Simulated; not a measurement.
# F8Cs4Sb2Li2, PBE: a self-consistent calculation at fixed positions

Program: an electronic-structure code (development build), plane waves with its own PAW datasets. The cell is a known structure type with other elements put in, then strained and with its atoms displaced. It was generated, and needn't be a real material.

## Input

Lengths are in Å, energies in eV and positions fractional. Keys for the starting density, mixing and convergence are left out.

```yaml
crystal:
  lattice:
    - [6.385652, 0.054904, 0.033757]
    - [3.136513, -6.415242, 0.074734]
    - [-0.046396, 0.077528, -9.032494]
  atoms:
    - { symbol: F, position: [0.363415, 0.265971, 0.367445] }
    - { symbol: F, position: [0.629113, 0.732708, 0.87193] }
    - { symbol: Cs, position: [0.391566, 0.214918, 0.998718] }
    - { symbol: Cs, position: [0.612301, 0.792789, 0.506074] }
    - { symbol: F, position: [0.175578, 0.655615, 0.510089] }
    - { symbol: F, position: [0.826786, 0.340775, 0.014129] }
    - { symbol: Sb, position: [0.286668, 0.408536, 0.55732] }
    - { symbol: Sb, position: [0.69278, 0.609037, 0.060774] }
    - { symbol: Li, position: [0.795086, 0.420729, 0.767723] }
    - { symbol: Li, position: [0.203839, 0.585185, 0.270003] }
    - { symbol: F, position: [0.107146, 0.313081, 0.653327] }
    - { symbol: F, position: [0.902549, 0.677081, 0.158558] }
    - { symbol: F, position: [0.587091, 0.318324, 0.653758] }
    - { symbol: F, position: [0.42664, 0.677732, 0.151562] }
    - { symbol: Cs, position: [0.937797, 0.134591, 0.352043] }
    - { symbol: Cs, position: [0.066112, 0.865967, 0.851517] }
kpoints:
  mp_grid: { grid: [3, 3, 2], shift: [0.0, 0.0, 0.5] }
magnetization:
  spin_polarized: false
scf:
  occupations: { method: gaussian, width: 0.1068 }
  lower_state_search: "off"
hamiltonian:
  pseudopotentials: { kind: paw }
  xc: pbe
basis:
  ecutwfc: 420
```

## Result

- Free energy: -42523.2866 eV per cell, -2657.7054 eV per atom (its zero depends on the PAW datasets)
- Energy extrapolated to zero smearing: -42523.2727 eV per cell
- Valence electrons: 128
- k-points at the start of the run: 9
- Spin: not polarised

Electrons near each atom are the smooth valence density's integral over a sphere (radii in Å: F 0.96, Cs 1.40, Sb 1.40, Li 1.40). The spheres may overlap, only waves up to 11 Å⁻¹ are summed, and the values aren't ionic charges.

| Atom | Electrons |
|---|---|
| F 1 | 6.75 |
| F 2 | 6.77 |
| Cs 3 | 6.69 |
| Cs 4 | 6.69 |
| F 5 | 6.95 |
| F 6 | 6.84 |
| Sb 7 | 14.86 |
| Sb 8 | 14.79 |
| Li 9 | 2.79 |
| Li 10 | 2.80 |
| F 11 | 6.83 |
| F 12 | 6.81 |
| F 13 | 6.75 |
| F 14 | 6.85 |
| Cs 15 | 6.69 |
| Cs 16 | 6.69 |

Long-wave Fourier components of the smooth valence density, as its integral over the cell times exp(-iG·r), in electrons:

| h k l | d, Å | Re | Im |
|---|---|---|---|
| 0 0 1 | 9.031 | -0.16 | -0.27 |
| 0 1 0 | 6.441 | -32.9 | 0.73 |
| 1 0 0 | 5.761 | -7.77 | -0.52 |
| 1 1 0 | 5.681 | -9.08 | -0.41 |
| 0 1 -1 | 5.288 | -8.82 | 17.8 |
| 0 1 1 | 5.201 | 9.72 | 18.5 |
| 1 0 -1 | 4.861 | -4.43 | 29.9 |
| 1 0 1 | 4.853 | 0.73 | 30.0 |
| 1 1 -1 | 4.847 | 3.13 | -30.4 |
| 1 1 1 | 4.772 | -1.73 | -29.5 |
| 0 0 2 | 4.516 | 22.2 | -17.1 |
| 0 1 -2 | 3.729 | -11.6 | -24.0 |
| 0 1 2 | 3.667 | -10.3 | 24.8 |
| 1 -1 0 | 3.592 | 18.6 | 2.11 |

This state isn't known to be the ground state.
